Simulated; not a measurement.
# Cl2Co, r2SCANh: a self-consistent calculation at fixed positions

Program: an electronic-structure code (development build), plane waves with its own PAW datasets. The cell is a known structure type with other elements put in, at an estimated volume. It was generated, and needn't be a real material.

## Input

Lengths are in Å, energies in eV and positions fractional. Keys for the starting density, mixing and convergence are left out.

```yaml
crystal:
  lattice:
    - [1.735994, 3.006828, 0.0]
    - [-1.735994, 3.006828, 0.0]
    - [0.0, -2.004549, 5.662701]
  atoms:
    - { symbol: Cl, position: [0.273, 0.273, 0.819] }
    - { symbol: Cl, position: [0.727, 0.727, 0.181] }
    - { symbol: Co, position: [0.0, 0.0, 0.0], spin: 3.0 }
kpoints:
  mp_grid: { grid: [6, 6, 3], shift: [0, 0, 0] }
magnetization:
  spin_polarized: true
scf:
  occupations: { method: fermi_dirac }
hamiltonian:
  pseudopotentials: { kind: paw }
  xc: r2scanh
basis:
  ecutwfc: 500
```

## Result

- Free energy: -7299.8350 eV per cell, -2433.2783 eV per atom (its zero depends on the PAW datasets)
- Energy extrapolated to zero smearing: -7299.8350 eV per cell
- Valence electrons: 31
- k-points at the start of the run: 34
- Spin: collinear
- Total spin moment of the cell: about 3.0 μB

Electrons near each atom are the smooth valence density's integral over a sphere (radii in Å: Cl 1.28, Co 1.39). The spheres may overlap, only waves up to 11 Å⁻¹ are summed, and the values aren't ionic charges. The spin moments are the program's own, from other spheres that don't overlap.

| Atom | Electrons | Spin moment, μB |
|---|---|---|
| Cl 1 | 6.49 | 0.16 |
| Cl 2 | 6.49 | 0.16 |
| Co 3 | 16.88 | 2.52 |

Long-wave Fourier components of the smooth valence density, as its integral over the cell times exp(-iG·r), in electrons:

| h k l | d, Å | Re | Im |
|---|---|---|---|
| 0 0 1 | 5.663 | 20.1 | 0.00 |
| 0 1 0 | 2.961 | 11.4 | 0.00 |
| 1 1 -1 | 2.961 | 11.4 | 0.00 |
| 1 0 0 | 2.961 | 11.4 | 0.00 |
| 0 1 -1 | 2.834 | 5.88 | 0.00 |
| 1 1 0 | 2.834 | 5.88 | 0.00 |
| 1 0 -1 | 2.834 | 5.88 | 0.00 |
| 0 0 2 | 2.831 | 8.11 | 0.00 |
| 0 1 1 | 2.454 | 15.3 | 0.00 |
| 1 0 1 | 2.454 | 15.3 | 0.00 |
| 1 1 -2 | 2.454 | 15.3 | 0.00 |
| 0 1 -2 | 2.252 | 7.82 | 0.00 |
| 1 0 -2 | 2.252 | 7.82 | 0.00 |
| 1 1 1 | 2.252 | 7.82 | 0.00 |

This state isn't known to be the ground state.
